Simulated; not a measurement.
# P4S8Li2, r2SCAN: a self-consistent calculation at fixed positions

Program: an electronic-structure code (development build), plane waves with its own PAW datasets. The cell is a known structure type with other elements put in, then strained and with its atoms displaced. It was generated, and needn't be a real material.

## Input

Lengths are in Å, energies in eV and positions fractional. Keys for the starting density, mixing and convergence are left out.

```yaml
crystal:
  lattice:
    - [5.342341, 0.005798, -0.002314]
    - [0.005798, 5.338002, 0.002699]
    - [-0.004055, 0.004729, 9.357408]
  atoms:
    - { symbol: P, position: [0.506401, 0.97577, 0.169929] }
    - { symbol: P, position: [0.019126, 0.512041, 0.846437] }
    - { symbol: P, position: [0.026244, 0.521219, 0.26334] }
    - { symbol: P, position: [0.520986, 0.010383, 0.736586] }
    - { symbol: S, position: [0.192182, 0.330429, 0.117709] }
    - { symbol: S, position: [0.278878, 0.810971, 0.868037] }
    - { symbol: S, position: [0.785514, 0.690392, 0.136933] }
    - { symbol: S, position: [0.718716, 0.202334, 0.850206] }
    - { symbol: S, position: [0.226247, 0.667824, 0.366397] }
    - { symbol: S, position: [0.68952, 0.810323, 0.62554] }
    - { symbol: S, position: [0.776584, 0.241009, 0.379207] }
    - { symbol: S, position: [0.299596, 0.209592, 0.641418] }
    - { symbol: Li, position: [0.481308, 0.496769, 0.48087] }
    - { symbol: Li, position: [0.039642, 0.010234, 0.467223] }
kpoints:
  mp_grid: { grid: [4, 4, 2], shift: [0.5, 0.5, 0.0] }
magnetization:
  spin_polarized: false
scf:
  occupations: { method: methfessel_paxton, width: 0.1071 }
  lower_state_search: "off"
hamiltonian:
  pseudopotentials: { kind: paw }
  xc: r2scan
basis:
  ecutwfc: 500
```

## Result

- Free energy: -10688.7318 eV per cell, -763.4808 eV per atom (its zero depends on the PAW datasets)
- Energy extrapolated to zero smearing: -10688.7300 eV per cell
- Valence electrons: 74
- k-points at the start of the run: 16
- Spin: not polarised

Electrons near each atom are the smooth valence density's integral over a sphere (radii in Å: P 1.39, S 1.32, Li 1.40). The spheres may overlap, only waves up to 11 Å⁻¹ are summed, and the values aren't ionic charges.

| Atom | Electrons |
|---|---|
| P 1 | 4.16 |
| P 2 | 4.24 |
| P 3 | 6.62 |
| P 4 | 7.07 |
| S 5 | 5.58 |
| S 6 | 5.55 |
| S 7 | 5.65 |
| S 8 | 5.80 |
| S 9 | 6.15 |
| S 10 | 5.88 |
| S 11 | 5.37 |
| S 12 | 5.78 |
| Li 13 | 3.53 |
| Li 14 | 3.32 |

Long-wave Fourier components of the smooth valence density, as its integral over the cell times exp(-iG·r), in electrons:

| h k l | d, Å | Re | Im |
|---|---|---|---|
| 0 0 1 | 9.357 | -1.88 | -0.19 |
| 1 0 0 | 5.342 | -0.92 | -1.12 |
| 0 1 0 | 5.338 | 0.08 | 0.01 |
| 0 0 2 | 4.679 | -7.76 | 1.54 |
| 1 0 -1 | 4.641 | 2.56 | 6.75 |
| 0 1 1 | 4.639 | 0.33 | 9.99 |
| 1 0 1 | 4.638 | 1.63 | -7.58 |
| 0 1 -1 | 4.635 | -3.38 | -7.78 |
| 1 1 0 | 3.780 | -6.98 | 3.02 |
| 1 -1 0 | 3.772 | -8.60 | 3.73 |
| 1 0 -2 | 3.521 | -0.18 | -6.05 |
| 0 1 2 | 3.520 | -0.31 | -3.43 |
| 1 0 2 | 3.518 | 1.60 | 4.36 |
| 0 1 -2 | 3.517 | -1.45 | 2.50 |

This state isn't known to be the ground state.
